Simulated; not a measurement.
# Mg2Te2, a composed functional: a self-consistent calculation at fixed positions

Program: an electronic-structure code (development build), plane waves with its own PAW datasets. The cell matches entry 9008870 of the Crystallography Open Database, at 1.010 times its volume per atom.

## Input

Lengths are in Å, energies in eV and positions fractional. Keys for the starting density, mixing and convergence are left out.

```yaml
crystal:
  lattice:
    - [2.26757, 3.927541, 0.0]
    - [-2.26757, 3.927541, 0.0]
    - [0.0, 0.0, 7.354551]
  atoms:
    - { symbol: Mg, position: [0.33333, 0.33334, 0.0] }
    - { symbol: Mg, position: [0.66666, 0.66667, 0.5] }
    - { symbol: Te, position: [0.33333, 0.33334, 0.385] }
    - { symbol: Te, position: [0.66666, 0.66667, 0.885] }
kpoints:
  mp_grid: { grid: [3, 3, 2], shift: [0, 0, 0] }
magnetization:
  spin_polarized: false
scf:
  occupations: { method: gaussian, width: 0.0256 }
hamiltonian:
  pseudopotentials: { kind: paw }
  xc: { preset: r2scan0, exx: 0.361 }
basis:
  ecutwfc: 500
```

## Result

The hybrid ran on the mesh above. Its free energy and density were then corrected to a 5×5×3 mesh, by adding the change that an r2SCAN run showed between the two meshes.

- Free energy: -17846.5142 eV per cell, -4461.6285 eV per atom (its zero depends on the PAW datasets)
- Valence electrons: 52
- k-points at the start of the run: 6
- Spin: not polarised

Electrons near each atom are the smooth valence density's integral over a sphere (radii in Å: Mg 1.40, Te 1.40). The spheres may overlap, only waves up to 11 Å⁻¹ are summed, and the values aren't ionic charges.

| Atom | Electrons |
|---|---|
| Mg 1 | 8.88 |
| Mg 2 | 8.88 |
| Te 3 | 14.30 |
| Te 4 | 14.30 |

Long-wave Fourier components of the smooth valence density, as its integral over the cell times exp(-iG·r), in electrons:

| h k l | d, Å | Re | Im |
|---|---|---|---|
| 0 1 0 | 3.928 | -19.4 | 0.00 |
| 1 0 0 | 3.928 | -19.4 | 0.00 |
| 1 1 0 | 3.928 | -19.4 | 0.00 |
| 0 0 2 | 3.677 | 18.0 | 22.0 |
| 0 1 1 | 3.465 | -12.2 | 0.88 |
| 0 1 -1 | 3.465 | 12.2 | 0.88 |
| 1 0 1 | 3.465 | -12.2 | 0.88 |
| 1 0 -1 | 3.465 | 12.2 | 0.88 |
| 1 1 1 | 3.465 | 12.2 | -0.88 |
| 1 1 -1 | 3.465 | -12.2 | -0.88 |
| 0 1 2 | 2.684 | -7.81 | -8.37 |
| 0 1 -2 | 2.684 | -7.81 | 8.37 |
| 1 0 2 | 2.684 | -7.81 | -8.37 |
| 1 0 -2 | 2.684 | -7.81 | 8.37 |

This state isn't known to be the ground state.
